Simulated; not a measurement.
# Bi2O9PbNb2, r2SCAN: a self-consistent calculation at fixed positions

Program: an electronic-structure code (development build), plane waves with its own PAW datasets. The cell is strained, with displaced atoms. It was generated, and needn't be a real material.

## Input

Lengths are in Å, energies in eV and positions fractional. Keys for the starting density, mixing and convergence are left out.

```yaml
crystal:
  lattice:
    - [-2.713115, 2.736069, -0.019185]
    - [2.883243, 0.080785, 12.778042]
    - [2.711237, 2.734195, 0.054415]
  atoms:
    - { symbol: Bi, position: [0.204704, 0.395254, 0.786164] }
    - { symbol: Bi, position: [0.771029, 0.598369, 0.183616] }
    - { symbol: O, position: [0.252397, 0.502568, 0.303806] }
    - { symbol: O, position: [0.500743, 0.010106, 0.507994] }
    - { symbol: Pb, position: [0.03436, 0.993112, 0.986801] }
    - { symbol: O, position: [0.075425, 0.17534, 0.398069] }
    - { symbol: O, position: [0.413056, 0.819078, 0.078745] }
    - { symbol: Nb, position: [0.41543, 0.833086, 0.568779] }
    - { symbol: Nb, position: [0.597812, 0.183127, 0.432075] }
    - { symbol: O, position: [0.337899, 0.655242, 0.663025] }
    - { symbol: O, position: [0.676515, 0.357583, 0.287893] }
    - { symbol: O, position: [0.911897, 0.832441, 0.582428] }
    - { symbol: O, position: [0.554583, 0.171494, 0.926979] }
    - { symbol: O, position: [0.786807, 0.5019, 0.730094] }
kpoints:
  mp_grid: { grid: [5, 2, 5], shift: [0.5, 0.0, 0.0] }
magnetization:
  spin_polarized: false
scf:
  occupations: { method: fermi_dirac }
  lower_state_search: "off"
hamiltonian:
  pseudopotentials: { kind: paw }
  xc: r2scan
basis:
  ecutwfc: 500
```

## Result

- Free energy: -50989.8091 eV per cell, -3642.1292 eV per atom (its zero depends on the PAW datasets)
- Energy extrapolated to zero smearing: -50989.7933 eV per cell
- Valence electrons: 124
- k-points at the start of the run: 26
- Spin: not polarised

Electrons near each atom are the smooth valence density's integral over a sphere (radii in Å: Bi 1.40, O 0.95, Pb 1.40, Nb 1.40). The spheres may overlap, only waves up to 11 Å⁻¹ are summed, and the values aren't ionic charges.

| Atom | Electrons |
|---|---|
| Bi 1 | 12.61 |
| Bi 2 | 12.60 |
| O 3 | 5.73 |
| O 4 | 5.66 |
| Pb 5 | 11.78 |
| O 6 | 5.83 |
| O 7 | 5.81 |
| Nb 8 | 11.95 |
| Nb 9 | 11.96 |
| O 10 | 5.51 |
| O 11 | 5.54 |
| O 12 | 5.83 |
| O 13 | 5.83 |
| O 14 | 5.68 |

Long-wave Fourier components of the smooth valence density, as its integral over the cell times exp(-iG·r), in electrons:

| h k l | d, Å | Re | Im |
|---|---|---|---|
| 0 1 0 | 12.737 | -0.62 | -0.34 |
| 0 2 0 | 6.369 | 6.89 | 1.67 |
| 0 3 0 | 4.246 | -16.6 | 2.41 |
| 0 1 1 | 3.822 | -6.53 | 1.95 |
| 1 -1 0 | 3.815 | -7.16 | -2.16 |
| 1 0 0 | 3.804 | -10.1 | -1.52 |
| 0 0 1 | 3.790 | -10.4 | 0.58 |
| 0 2 1 | 3.544 | -2.16 | 0.95 |
| 1 -2 0 | 3.522 | 0.22 | -3.35 |
| 1 1 0 | 3.495 | -0.14 | -3.26 |
| 0 1 -1 | 3.469 | 0.49 | -0.90 |
| 0 4 0 | 3.184 | -10.3 | 0.72 |
| 0 3 1 | 3.114 | 27.5 | 1.91 |
| 1 -3 0 | 3.088 | 23.6 | -3.10 |

This state isn't known to be the ground state.
